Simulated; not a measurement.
# Tm4F4N, revPBE: a self-consistent calculation at fixed positions

Program: an electronic-structure code (development build), plane waves with its own PAW datasets. The cell is a crystal's, with a point defect. It was generated, and needn't be a real material.

## Input

Lengths are in Å, energies in eV and positions fractional. Keys for the starting density, mixing and convergence are left out.

```yaml
crystal:
  lattice:
    - [5.403067, 3.147303, -0.023457]
    - [-1.79253, 3.132593, 0.003137]
    - [3.576226, 0.000777, 5.841949]
  atoms:
    - { symbol: Tm, position: [0.168361, 0.483253, 0.998516] }
    - { symbol: Tm, position: [0.667722, 0.025457, 0.999387] }
    - { symbol: Tm, position: [0.078849, 0.253018, 0.495299] }
    - { symbol: Tm, position: [0.576368, 0.797106, 0.506652] }
    - { symbol: F, position: [0.499945, 0.20568, 0.363543] }
    - { symbol: F, position: [0.976167, 0.769513, 0.39624] }
    - { symbol: F, position: [0.390685, 0.928636, 0.888817] }
    - { symbol: F, position: [0.912615, 0.44802, 0.859616] }
    - { symbol: "N", position: [0.10355, 0.933379, 0.727189] }
kpoints:
  mp_grid: { grid: [3, 5, 3], shift: [0.0, 0.0, 0.0] }
magnetization:
  spin_polarized: false
scf:
  occupations: { method: fermi_dirac }
  lower_state_search: "off"
hamiltonian:
  pseudopotentials: { kind: paw }
  xc: revpbe
basis:
  ecutwfc: 420
```

## Result

- Free energy: -55308.9945 eV per cell, -6145.4438 eV per atom (its zero depends on the PAW datasets)
- Energy extrapolated to zero smearing: -55308.4691 eV per cell
- Valence electrons: 125
- k-points at the start of the run: 23
- Spin: not polarised

Electrons near each atom are the smooth valence density's integral over a sphere (radii in Å: Tm 1.40, F 0.96, N 1.02). The spheres may overlap, only waves up to 11 Å⁻¹ are summed, and the values aren't ionic charges.

| Atom | Electrons |
|---|---|
| Tm 1 | 21.11 |
| Tm 2 | 21.15 |
| Tm 3 | 21.39 |
| Tm 4 | 21.12 |
| F 5 | 6.82 |
| F 6 | 6.85 |
| F 7 | 6.83 |
| F 8 | 6.84 |
| N 9 | 4.76 |

Long-wave Fourier components of the smooth valence density, as its integral over the cell times exp(-iG·r), in electrons:

| h k l | d, Å | Re | Im |
|---|---|---|---|
| 0 0 1 | 5.855 | -0.96 | 5.58 |
| 1 0 0 | 5.533 | 3.95 | -2.92 |
| 1 0 1 | 5.498 | 1.19 | 3.44 |
| 0 1 0 | 3.451 | 10.1 | -2.80 |
| 0 1 -1 | 3.447 | -2.75 | -5.35 |
| 1 0 -1 | 3.322 | -3.81 | -4.80 |
| 1 0 2 | 3.300 | -2.03 | 2.61 |
| 1 1 0 | 3.136 | -38.3 | 3.50 |
| 2 0 1 | 3.126 | -42.8 | 1.69 |
| 1 -1 1 | 3.115 | -37.5 | -2.22 |
| 0 0 2 | 2.928 | 59.8 | 20.0 |
| 1 1 -1 | 2.767 | -12.9 | 36.9 |
| 2 0 0 | 2.766 | 15.8 | -42.8 |
| 1 1 1 | 2.762 | 14.4 | 36.9 |

This state isn't known to be the ground state.
